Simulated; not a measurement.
# Ti6Cl4Al2Be3Te3, PBE: a self-consistent calculation at fixed positions

Program: an electronic-structure code (development build), plane waves with its own PAW datasets. The cell is a stack of two films. It was generated, and needn't be a real material.

## Input

Lengths are in Å, energies in eV and positions fractional. Keys for the starting density, mixing and convergence are left out.

```yaml
crystal:
  lattice:
    - [3.716996, -0.071356, 0.043961]
    - [1.920294, -3.176455, -0.047194]
    - [0.367913, 0.668486, 31.517398]
  atoms:
    - { symbol: Ti, position: [0.237126, 0.96528, 0.563868] }
    - { symbol: Ti, position: [0.231195, 0.985131, 0.253584] }
    - { symbol: Cl, position: [0.580239, 0.290384, 0.29564] }
    - { symbol: Cl, position: [0.938203, 0.61173, 0.608327] }
    - { symbol: Cl, position: [0.541876, 0.303607, 0.521034] }
    - { symbol: Cl, position: [0.897457, 0.627706, 0.204614] }
    - { symbol: Ti, position: [0.596782, 0.305387, 0.020307] }
    - { symbol: Ti, position: [0.892012, 0.647889, 0.327275] }
    - { symbol: Ti, position: [0.514365, 0.37566, 0.168986] }
    - { symbol: Ti, position: [0.856791, 0.714689, 0.480161] }
    - { symbol: Al, position: [0.233285, 0.986256, 0.093969] }
    - { symbol: Al, position: [0.213673, 0.997838, 0.410559] }
    - { symbol: Be, position: [0.47536, 0.372076, 0.685679] }
    - { symbol: Be, position: [0.815547, 0.747433, 0.793678] }
    - { symbol: Be, position: [0.155228, 0.015523, 0.913755] }
    - { symbol: Te, position: [0.847313, 0.670533, 0.710729] }
    - { symbol: Te, position: [0.158814, 0.007378, 0.826851] }
    - { symbol: Te, position: [0.515592, 0.314303, 0.942402] }
kpoints:
  mp_grid: { grid: [6, 6, 1], shift: [0.0, 0.5, 0.0] }
magnetization:
  spin_polarized: false
scf:
  occupations: { method: fermi_dirac }
  lower_state_search: "off"
hamiltonian:
  pseudopotentials: { kind: paw }
  xc: pbe
basis:
  ecutwfc: 420
```

## Result

- Free energy: -41608.3474 eV per cell, -2311.5749 eV per atom (its zero depends on the PAW datasets)
- Energy extrapolated to zero smearing: -41608.0335 eV per cell
- Valence electrons: 160
- k-points at the start of the run: 18
- Spin: not polarised

Electrons near each atom are the smooth valence density's integral over a sphere (radii in Å: Ti 1.40, Cl 1.28, Al 1.40, Be 1.31, Te 1.40). The spheres may overlap, only waves up to 11 Å⁻¹ are summed, and the values aren't ionic charges.

| Atom | Electrons |
|---|---|
| Ti 1 | 10.94 |
| Ti 2 | 10.98 |
| Cl 3 | 6.62 |
| Cl 4 | 6.30 |
| Cl 5 | 6.54 |
| Cl 6 | 6.53 |
| Ti 7 | 10.59 |
| Ti 8 | 11.00 |
| Ti 9 | 10.94 |
| Ti 10 | 10.87 |
| Al 11 | 1.70 |
| Al 12 | 1.69 |
| Be 13 | 2.21 |
| Be 14 | 2.04 |
| Be 15 | 2.13 |
| Te 16 | 14.42 |
| Te 17 | 14.32 |
| Te 18 | 14.48 |

Long-wave Fourier components of the smooth valence density, as its integral over the cell times exp(-iG·r), in electrons:

| h k l | d, Å | Re | Im |
|---|---|---|---|
| 0 0 1 | 31.488 | -3.52 | -2.63 |
| 0 0 2 | 15.744 | -7.75 | 0.38 |
| 0 0 3 | 10.496 | -4.20 | 27.4 |
| 0 0 4 | 7.872 | 26.9 | -3.52 |
| 0 0 5 | 6.298 | -5.23 | 10.7 |
| 0 0 6 | 5.248 | 19.6 | -1.88 |
| 0 0 7 | 4.498 | 11.9 | -0.91 |
| 0 0 8 | 3.936 | -29.7 | 16.5 |
| 0 0 9 | 3.499 | -28.5 | -24.8 |
| 1 1 0 | 3.253 | -0.81 | 7.44 |
| 1 1 -1 | 3.236 | 19.0 | 12.1 |
| 1 1 1 | 3.235 | 32.2 | 4.31 |
| 1 1 -2 | 3.186 | 11.2 | 13.7 |
| 1 1 2 | 3.185 | 13.7 | 17.8 |

This state isn't known to be the ground state.
